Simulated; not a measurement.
# BaFeO3, a composed functional: a self-consistent calculation at fixed positions

Program: an electronic-structure code (development build), plane waves with its own PAW datasets. The cell is a known structure type with other elements put in, at an estimated volume. It was generated, and needn't be a real material.

## Input

Lengths are in Å, energies in eV and positions fractional. Keys for the starting density, mixing and convergence are left out.

```yaml
crystal:
  lattice:
    - [3.95861921, 0.0, 0.0]
    - [0.01064359, 3.95860919, 0.0]
    - [0.01064359, 0.01061353, 3.95858916]
  atoms:
    - { symbol: Ba, position: [0.0, 0.0, 0.0], spin: 0.0 }
    - { symbol: Fe, position: [0.4864, 0.4864, 0.4864], spin: 4.0 }
    - { symbol: O, position: [0.5093, 0.5093, 0.0181], spin: 0.0 }
    - { symbol: O, position: [0.0181, 0.5093, 0.5093], spin: 0.0 }
    - { symbol: O, position: [0.5093, 0.0181, 0.5093], spin: 0.0 }
kpoints:
  mp_grid: { grid: [3, 3, 3], shift: [0, 0, 0] }
magnetization:
  spin_polarized: true
scf:
  occupations: { method: fermi_dirac }
hamiltonian:
  pseudopotentials: { kind: paw }
  xc:
    exchange: pbe
    correlation: pbe
    exx: { coeff: 0.424, omega: 0.18 }
basis:
  ecutwfc: 420
```

## Result

The hybrid ran on the mesh above. Its free energy and density were then corrected to a 5×5×5 mesh, by adding the change that a PBE run showed between the two meshes.

- Free energy: -12139.8580 eV per cell, -2427.9716 eV per atom (its zero depends on the PAW datasets)
- Valence electrons: 44
- k-points at the start of the run: 6
- Spin: collinear
- Total spin moment of the cell: about 3.8 μB

Electrons near each atom are the smooth valence density's integral over a sphere (radii in Å: Ba 1.40, Fe 1.40, O 0.95). The spheres may overlap, only waves up to 11 Å⁻¹ are summed, and the values aren't ionic charges. The spin moments are the program's own, from other spheres that don't overlap.

| Atom | Electrons | Spin moment, μB |
|---|---|---|
| Ba 1 | 7.43 | 0.00 |
| Fe 2 | 16.16 | 3.75 |
| O 3 | 5.72 | -0.04 |
| O 4 | 5.72 | -0.04 |
| O 5 | 5.72 | -0.04 |

Long-wave Fourier components of the smooth valence density, as the integral over the cell of the density times exp(-iG·r), in electrons:

| h k l | d, Å | Re | Im |
|---|---|---|---|
| 0 0 1 | 3.959 | -12.5 | -1.08 |
| 0 1 0 | 3.959 | -12.5 | -1.08 |
| 1 0 0 | 3.959 | -12.5 | -1.08 |
| 0 1 1 | 2.803 | 9.22 | 2.84 |
| 1 0 1 | 2.803 | 9.22 | 2.84 |
| 1 1 0 | 2.803 | 9.22 | 2.84 |
| 0 1 -1 | 2.795 | 9.24 | 0.00 |
| 1 0 -1 | 2.795 | 9.24 | 0.00 |
| 1 -1 0 | 2.795 | 9.24 | 0.00 |
| 1 1 1 | 2.292 | 3.25 | -4.89 |
| 1 1 -1 | 2.284 | 3.20 | -1.64 |
| 1 -1 1 | 2.284 | 3.20 | -1.64 |
| 1 -1 -1 | 2.284 | 3.20 | 1.64 |
| 0 0 2 | 1.979 | 17.8 | 0.01 |

This state isn't known to be the ground state. The atoms' spin moments are those before the correction to the finer mesh. A hybrid can settle in a wrong state on a partly filled d or f shell, so these values are doubtful.
